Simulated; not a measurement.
# F6KMgI2, a composed functional: a self-consistent calculation at fixed positions

Program: an electronic-structure code (development build), plane waves with its own PAW datasets. The cell is a known structure type with other elements put in, at an estimated volume. It was generated, and needn't be a real material.

## Input

Lengths are in Å, energies in eV and positions fractional. Keys for the starting density, mixing and convergence are left out.

```yaml
crystal:
  lattice:
    - [0.0, 4.628409, 4.628409]
    - [4.628409, 0.0, 4.628409]
    - [4.628409, 4.628409, 0.0]
  atoms:
    - { symbol: F, position: [0.775, 0.225, 0.225] }
    - { symbol: F, position: [0.225, 0.775, 0.225] }
    - { symbol: F, position: [0.225, 0.775, 0.775] }
    - { symbol: F, position: [0.775, 0.225, 0.775] }
    - { symbol: F, position: [0.225, 0.225, 0.775] }
    - { symbol: F, position: [0.775, 0.775, 0.225] }
    - { symbol: K, position: [0.5, 0.5, 0.5] }
    - { symbol: Mg, position: [0.0, 0.0, 0.0] }
    - { symbol: I, position: [0.25, 0.25, 0.25] }
    - { symbol: I, position: [0.75, 0.75, 0.75] }
kpoints:
  mp_grid: { grid: [4, 4, 4], shift: [0.0, 0.0, 0.0] }
magnetization:
  spin_polarized: false
scf:
  occupations: { method: fermi_dirac }
  lower_state_search: "off"
hamiltonian:
  pseudopotentials: { kind: paw }
  xc:
    exchange: { pbe: { weight: 1.0, kappa: 1.289, mu: 0.2102 } }
    correlation: lyp
basis:
  ecutwfc: 420
```

## Result

- Free energy: -23338.3128 eV per cell, -2333.8313 eV per atom (its zero depends on the PAW datasets)
- Energy extrapolated to zero smearing: -23338.0479 eV per cell
- Valence electrons: 95
- k-points at the start of the run: 8
- Spin: not polarised

Electrons near each atom are the smooth valence density's integral over a sphere (radii in Å: F 0.96, K 1.40, Mg 1.40, I 1.40). The spheres may overlap, only waves up to 11 Å⁻¹ are summed, and the values aren't ionic charges.

| Atom | Electrons |
|---|---|
| F 1 | 6.60 |
| F 2 | 6.60 |
| F 3 | 6.60 |
| F 4 | 6.60 |
| F 5 | 6.60 |
| F 6 | 6.60 |
| K 7 | 7.91 |
| Mg 8 | 9.36 |
| I 9 | 14.64 |
| I 10 | 14.64 |

Long-wave Fourier components of the smooth valence density, as its integral over the cell times exp(-iG·r), in electrons:

| h k l | d, Å | Re | Im |
|---|---|---|---|
| 0 0 1 | 5.344 | 7.48 | 0.00 |
| 0 1 0 | 5.344 | 7.48 | 0.00 |
| 1 0 0 | 5.344 | 7.48 | 0.00 |
| 1 1 1 | 5.344 | 7.48 | 0.00 |
| 0 1 1 | 4.628 | 2.31 | 0.00 |
| 1 0 1 | 4.628 | 2.31 | 0.00 |
| 1 1 0 | 4.628 | 2.31 | 0.00 |
| 0 1 -1 | 3.273 | 23.8 | 0.00 |
| 1 0 -1 | 3.273 | 23.8 | 0.00 |
| 1 1 2 | 3.273 | 23.8 | 0.00 |
| 1 -1 0 | 3.273 | 23.8 | 0.00 |
| 1 2 1 | 3.273 | 23.8 | 0.00 |
| 2 1 1 | 3.273 | 23.8 | 0.00 |
| 0 1 2 | 2.791 | 0.62 | 0.00 |

This state isn't known to be the ground state.
